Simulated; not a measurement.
# TiO2H2, PBE: a self-consistent calculation at fixed positions

Program: an electronic-structure code (development build), plane waves with its own PAW datasets. The cell is a known structure type with other elements put in, then strained and with its atoms displaced. It was generated, and needn't be a real material.

## Input

Lengths are in Å, energies in eV and positions fractional. Keys for the starting density, mixing and convergence are left out.

```yaml
crystal:
  lattice:
    - [1.689375, 2.87328, 0.040343]
    - [-1.681709, 2.868855, 0.016654]
    - [0.032654, 0.045361, 4.598323]
  atoms:
    - { symbol: Ti, position: [0.995557, 0.997884, 0.985974] }
    - { symbol: O, position: [0.343636, 0.32717, 0.222992] }
    - { symbol: O, position: [0.659696, 0.670342, 0.775695] }
    - { symbol: H, position: [0.338275, 0.340457, 0.443767] }
    - { symbol: H, position: [0.667212, 0.656783, 0.545365] }
kpoints:
  mp_grid: { grid: [6, 6, 4], shift: [0.5, 0.0, 0.5] }
magnetization:
  spin_polarized: true
  magnetic_field: 13.13
scf:
  occupations: { method: cold, width: 0.2971 }
hamiltonian:
  pseudopotentials: { kind: paw }
  xc: pbe
basis:
  ecutwfc: 420
```

## Result

- Free energy: -3667.8948 eV per cell, -733.5790 eV per atom (its zero depends on the PAW datasets)
- Energy extrapolated to zero smearing: -3667.8895 eV per cell
- Valence electrons: 26
- k-points at the start of the run: 72
- Spin: collinear
- Total spin moment of the cell: about 1.9 μB

Electrons near each atom are the smooth valence density's integral over a sphere (radii in Å: Ti 1.40, O 0.95, H 0.66). The spheres may overlap, only waves up to 11 Å⁻¹ are summed, and the values aren't ionic charges. The spin moments are the program's own, from other spheres that don't overlap.

| Atom | Electrons | Spin moment, μB |
|---|---|---|
| Ti 1 | 11.04 | 1.23 |
| O 2 | 5.82 | 0.00 |
| O 3 | 5.81 | 0.00 |
| H 4 | 0.94 | 0.01 |
| H 5 | 0.85 | 0.01 |

Long-wave Fourier components of the smooth valence density, as its integral over the cell times exp(-iG·r), in electrons:

| h k l | d, Å | Re | Im |
|---|---|---|---|
| 0 0 1 | 4.597 | 9.75 | 0.77 |
| 1 0 0 | 2.910 | 1.92 | 0.25 |
| 0 1 0 | 2.904 | 2.53 | 0.05 |
| 1 1 0 | 2.871 | 2.54 | 0.32 |
| 1 0 1 | 2.484 | -0.72 | 0.79 |
| 0 1 -1 | 2.457 | 12.9 | -0.46 |
| 1 1 1 | 2.457 | 12.8 | 0.83 |
| 0 1 1 | 2.453 | -0.92 | 0.56 |
| 1 0 -1 | 2.434 | 12.4 | -0.48 |
| 1 1 -1 | 2.414 | -0.96 | -0.25 |
| 0 0 2 | 2.299 | -0.67 | 1.00 |
| 1 0 2 | 1.824 | 5.62 | 0.87 |
| 1 1 2 | 1.812 | 7.49 | 0.91 |
| 0 1 -2 | 1.804 | 7.42 | -0.66 |

This state isn't known to be the ground state.
